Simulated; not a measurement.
# Tl2Ti2P2S10, r2SCAN: a self-consistent calculation at fixed positions

Program: an electronic-structure code (development build), plane waves with its own PAW datasets. The cell matches entry 4000515 of the Crystallography Open Database, at 1.010 times its volume per atom.

## Input

Lengths are in Å, energies in eV and positions fractional. Keys for the starting density, mixing and convergence are left out.

```yaml
crystal:
  lattice:
    - [6.247562, 0.0, 0.0]
    - [-0.237353, 7.05812, 0.0]
    - [-1.200328, -2.570167, 8.583737]
  atoms:
    - { symbol: Tl, position: [0.27458, 0.31594, 0.5471] }
    - { symbol: Tl, position: [0.72542, 0.68406, 0.4529] }
    - { symbol: Ti, position: [0.5022, 0.2762, 0.0009] }
    - { symbol: Ti, position: [0.4978, 0.7238, 0.9991] }
    - { symbol: P, position: [0.723, 0.1032, 0.2715] }
    - { symbol: P, position: [0.277, 0.8968, 0.7285] }
    - { symbol: S, position: [0.3971, 0.0609, 0.1752] }
    - { symbol: S, position: [0.6029, 0.9391, 0.8248] }
    - { symbol: S, position: [0.333, 0.5428, 0.1337] }
    - { symbol: S, position: [0.667, 0.4572, 0.8663] }
    - { symbol: S, position: [0.8451, 0.3081, 0.1759] }
    - { symbol: S, position: [0.1549, 0.6919, 0.8241] }
    - { symbol: S, position: [0.1579, 0.1655, 0.8291] }
    - { symbol: S, position: [0.8421, 0.8345, 0.1709] }
    - { symbol: S, position: [0.7732, 0.185, 0.5029] }
    - { symbol: S, position: [0.2268, 0.815, 0.4971] }
kpoints:
  mp_grid: { grid: [3, 3, 2], shift: [0.0, 0.0, 0.5] }
magnetization:
  spin_polarized: false
scf:
  occupations: { method: fermi_dirac, width: 0.0181 }
  lower_state_search: "off"
hamiltonian:
  pseudopotentials: { kind: paw }
  xc: r2scan
basis:
  ecutwfc: 500
```

## Result

- Free energy: -38516.0215 eV per cell, -2407.2513 eV per atom (its zero depends on the PAW datasets)
- Energy extrapolated to zero smearing: -38516.0215 eV per cell
- Valence electrons: 120
- k-points at the start of the run: 9
- Spin: not polarised

Electrons near each atom are the smooth valence density's integral over a sphere (radii in Å: Tl 1.40, Ti 1.40, P 1.39, S 1.32). The spheres may overlap, only waves up to 11 Å⁻¹ are summed, and the values aren't ionic charges.

| Atom | Electrons |
|---|---|
| Tl 1 | 11.13 |
| Tl 2 | 11.13 |
| Ti 3 | 11.03 |
| Ti 4 | 11.03 |
| P 5 | 5.62 |
| P 6 | 5.62 |
| S 7 | 5.47 |
| S 8 | 5.47 |
| S 9 | 5.38 |
| S 10 | 5.38 |
| S 11 | 5.46 |
| S 12 | 5.46 |
| S 13 | 5.45 |
| S 14 | 5.45 |
| S 15 | 5.45 |
| S 16 | 5.45 |

Long-wave Fourier components of the smooth valence density, as its integral over the cell times exp(-iG·r), in electrons:

| h k l | d, Å | Re | Im |
|---|---|---|---|
| 0 0 1 | 8.584 | 9.68 | 0.00 |
| 0 1 0 | 6.761 | -0.97 | 0.00 |
| 0 1 -1 | 6.255 | -0.48 | 0.00 |
| 1 0 0 | 6.175 | -25.6 | 0.00 |
| 1 0 -1 | 5.407 | -34.9 | 0.00 |
| 1 -1 0 | 4.739 | 7.74 | 0.00 |
| 0 1 1 | 4.697 | -1.33 | 0.00 |
| 1 0 1 | 4.694 | -4.50 | 0.00 |
| 1 1 -1 | 4.483 | 5.66 | 0.00 |
| 1 1 0 | 4.400 | -2.75 | 0.00 |
| 1 -1 1 | 4.311 | -3.66 | 0.00 |
| 0 0 2 | 4.292 | 21.3 | 0.00 |
| 0 1 -2 | 4.211 | -4.73 | 0.00 |
| 1 -1 -1 | 4.003 | -9.79 | 0.00 |

This state isn't known to be the ground state.
